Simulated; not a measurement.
# ScMn4Al8, PBE: a self-consistent calculation at fixed positions

Program: an electronic-structure code (development build), plane waves with its own PAW datasets. The cell is strained, with displaced atoms. It was generated, and needn't be a real material.

## Input

Lengths are in Å, energies in eV and positions fractional. Keys for the starting density, mixing and convergence are left out.

```yaml
crystal:
  lattice:
    - [-0.006395, 0.000929, 4.909722]
    - [4.25459, -4.256546, 2.448516]
    - [4.254732, 4.250292, -2.459598]
  atoms:
    - { symbol: Sc, position: [0.99623, 0.997198, 0.997011] }
    - { symbol: Mn, position: [0.506414, 0.997453, 0.501555] }
    - { symbol: Mn, position: [0.500614, 0.500051, 0.001097] }
    - { symbol: Mn, position: [0.011893, 0.00527, 0.510237] }
    - { symbol: Mn, position: [0.99787, 0.501703, 0.99491] }
    - { symbol: Al, position: [0.506445, 0.778854, 0.781197] }
    - { symbol: Al, position: [0.274461, 0.219632, 0.776765] }
    - { symbol: Al, position: [0.501164, 0.212912, 0.21431] }
    - { symbol: Al, position: [0.716553, 0.785375, 0.21993] }
    - { symbol: Al, position: [0.005089, 0.33463, 0.343704] }
    - { symbol: Al, position: [0.333283, 0.656563, 0.33617] }
    - { symbol: Al, position: [0.999093, 0.662794, 0.658626] }
    - { symbol: Al, position: [0.671263, 0.335794, 0.667927] }
kpoints:
  mp_grid: { grid: [4, 3, 3], shift: [0.0, 0.5, 0.0] }
magnetization:
  spin_polarized: false
scf:
  occupations: { method: fermi_dirac }
  lower_state_search: "off"
hamiltonian:
  pseudopotentials: { kind: paw }
  xc: pbe
basis:
  ecutwfc: 420
```

## Result

- Free energy: -22035.2579 eV per cell, -1695.0198 eV per atom (its zero depends on the PAW datasets)
- Energy extrapolated to zero smearing: -22035.1264 eV per cell
- Valence electrons: 95
- k-points at the start of the run: 19
- Spin: not polarised

Electrons near each atom are the smooth valence density's integral over a sphere (radii in Å: Sc 1.40, Mn 1.40, Al 1.40). The spheres may overlap, only waves up to 11 Å⁻¹ are summed, and the values aren't ionic charges.

| Atom | Electrons |
|---|---|
| Sc 1 | 9.58 |
| Mn 2 | 15.10 |
| Mn 3 | 15.07 |
| Mn 4 | 15.13 |
| Mn 5 | 15.10 |
| Al 6 | 2.68 |
| Al 7 | 2.71 |
| Al 8 | 2.61 |
| Al 9 | 2.62 |
| Al 10 | 2.44 |
| Al 11 | 2.42 |
| Al 12 | 2.47 |
| Al 13 | 2.48 |

Long-wave Fourier components of the smooth valence density, as its integral over the cell times exp(-iG·r), in electrons:

| h k l | d, Å | Re | Im |
|---|---|---|---|
| 0 1 0 | 6.021 | 6.77 | 0.02 |
| 0 0 1 | 6.012 | 6.67 | 1.60 |
| 1 0 -1 | 4.257 | 6.07 | -0.52 |
| 0 1 1 | 4.255 | -39.8 | 1.17 |
| 0 1 -1 | 4.254 | -40.0 | -0.17 |
| 1 0 0 | 4.253 | 6.23 | 0.02 |
| 1 1 -1 | 4.252 | 6.03 | 0.95 |
| 1 1 0 | 4.248 | 5.93 | -0.80 |
| 1 -1 -1 | 3.013 | 6.06 | -0.76 |
| 1 -1 0 | 3.011 | 6.11 | 0.00 |
| 0 2 0 | 3.010 | 45.1 | -0.43 |
| 1 0 -2 | 3.010 | 6.14 | 0.00 |
| 1 1 -2 | 3.008 | 6.06 | 1.03 |
| 1 2 -1 | 3.006 | 6.14 | 0.60 |

This state isn't known to be the ground state.
